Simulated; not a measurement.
# Sr2Se2S, a composed functional: a self-consistent calculation at fixed positions

Program: an electronic-structure code (development build), plane waves with its own PAW datasets. The cell is a crystal's, with a point defect. It was generated, and needn't be a real material.

## Input

Lengths are in Å, energies in eV and positions fractional. Keys for the starting density, mixing and convergence are left out.

```yaml
crystal:
  lattice:
    - [-3.307797, 6.679327, 3.281648]
    - [3.38261, 0.012795, 3.330871]
    - [3.37509, 3.363153, 0.020315]
  atoms:
    - { symbol: Sr, position: [0.982891, 0.998135, 0.009243] }
    - { symbol: Sr, position: [0.481339, 0.483309, 0.029243] }
    - { symbol: Se, position: [0.248118, 0.747097, 0.494881] }
    - { symbol: Se, position: [0.749305, 0.24138, 0.501428] }
    - { symbol: S, position: [0.101381, 0.284188, 0.31608] }
kpoints:
  mp_grid: { grid: [3, 5, 5], shift: [0.0, 0.0, 0.0] }
magnetization:
  spin_polarized: false
scf:
  occupations: { method: cold, width: 0.0492 }
  lower_state_search: "off"
hamiltonian:
  pseudopotentials: { kind: paw }
  xc:
    exchange: { pbe: { weight: 1.0, kappa: 1.149, mu: 0.2135 } }
    correlation: pbesol
basis:
  ecutwfc: 420
```

## Result

- Free energy: -18966.6609 eV per cell, -3793.3322 eV per atom (its zero depends on the PAW datasets)
- Energy extrapolated to zero smearing: -18966.6609 eV per cell
- Valence electrons: 58
- k-points at the start of the run: 38
- Spin: not polarised

Electrons near each atom are the smooth valence density's integral over a sphere (radii in Å: Sr 1.40, Se 1.40, S 1.32). The spheres may overlap, only waves up to 11 Å⁻¹ are summed, and the values aren't ionic charges.

| Atom | Electrons |
|---|---|
| Sr 1 | 8.09 |
| Sr 2 | 7.98 |
| Se 3 | 14.94 |
| Se 4 | 14.97 |
| S 5 | 5.34 |

Long-wave Fourier components of the smooth valence density, as its integral over the cell times exp(-iG·r), in electrons:

| h k l | d, Å | Re | Im |
|---|---|---|---|
| 1 0 0 | 7.650 | 4.45 | -3.26 |
| 0 1 1 | 4.070 | -3.05 | 2.54 |
| 1 0 1 | 4.041 | -3.96 | -1.25 |
| 0 1 0 | 4.013 | -0.21 | -4.34 |
| 1 1 1 | 3.882 | -14.4 | 2.76 |
| 1 -1 0 | 3.863 | -11.8 | 4.80 |
| 0 0 1 | 3.851 | -14.9 | -5.12 |
| 2 0 0 | 3.825 | -12.5 | -1.33 |
| 1 -1 -1 | 3.360 | 30.5 | 0.96 |
| 2 0 1 | 3.348 | 30.6 | 2.17 |
| 1 1 0 | 3.308 | 31.1 | 0.67 |
| 2 -1 0 | 3.070 | 2.04 | 1.86 |
| 2 1 1 | 3.064 | 0.73 | 2.52 |
| 1 0 -1 | 3.045 | 1.16 | 1.88 |

This state isn't known to be the ground state.
